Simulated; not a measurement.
# Se3PbO, r2SCAN: a self-consistent calculation at fixed positions

Program: an electronic-structure code (development build), plane waves with its own PAW datasets. The cell is a known structure type with other elements put in, then strained and with its atoms displaced. It was generated, and needn't be a real material.

## Input

Lengths are in Å, energies in eV and positions fractional. Keys for the starting density, mixing and convergence are left out.

```yaml
crystal:
  lattice:
    - [5.040513, -0.246162, -0.004785]
    - [-0.246162, 4.841233, 0.005746]
    - [-0.004785, 0.005746, 4.869079]
  atoms:
    - { symbol: Se, position: [0.480368, 0.987885, 0.010411] }
    - { symbol: Se, position: [0.079656, 0.518581, 0.994177] }
    - { symbol: Se, position: [0.944054, 0.96041, 0.472863] }
    - { symbol: Pb, position: [0.439395, 0.511778, 0.481067] }
    - { symbol: O, position: [0.951677, 0.991665, 0.997789] }
kpoints:
  mp_grid: { grid: [4, 4, 4], shift: [0.0, 0.5, 0.5] }
magnetization:
  spin_polarized: false
scf:
  occupations: { method: methfessel_paxton, width: 0.045 }
  lower_state_search: "off"
hamiltonian:
  pseudopotentials: { kind: paw }
  xc: r2scan
basis:
  ecutwfc: 500
```

## Result

- Free energy: -28919.6151 eV per cell, -5783.9230 eV per atom (its zero depends on the PAW datasets)
- Energy extrapolated to zero smearing: -28919.6151 eV per cell
- Valence electrons: 68
- k-points at the start of the run: 32
- Spin: not polarised

Electrons near each atom are the smooth valence density's integral over a sphere (radii in Å: Se 1.40, Pb 1.40, O 0.95). The spheres may overlap, only waves up to 11 Å⁻¹ are summed, and the values aren't ionic charges.

| Atom | Electrons |
|---|---|
| Se 1 | 14.67 |
| Se 2 | 14.68 |
| Se 3 | 14.65 |
| Pb 4 | 11.77 |
| O 5 | 5.37 |

Long-wave Fourier components of the smooth valence density, as its integral over the cell times exp(-iG·r), in electrons:

| h k l | d, Å | Re | Im |
|---|---|---|---|
| 1 0 0 | 5.021 | 6.41 | -5.92 |
| 0 0 1 | 4.869 | 8.47 | -3.86 |
| 0 1 0 | 4.824 | 7.95 | 6.94 |
| 1 -1 0 | 3.666 | 1.27 | 10.3 |
| 1 0 -1 | 3.499 | -0.37 | -6.85 |
| 1 0 1 | 3.493 | 0.43 | -6.31 |
| 0 1 1 | 3.430 | 2.35 | -3.03 |
| 0 1 -1 | 3.423 | 1.19 | 1.06 |
| 1 1 0 | 3.318 | 0.78 | 14.9 |
| 1 -1 -1 | 2.933 | -33.5 | 2.51 |
| 1 -1 1 | 2.924 | -32.7 | -1.82 |
| 1 1 1 | 2.742 | -28.2 | -4.13 |
| 1 1 -1 | 2.741 | -29.9 | -0.60 |
| 2 0 0 | 2.511 | 29.1 | 6.85 |

This state isn't known to be the ground state.
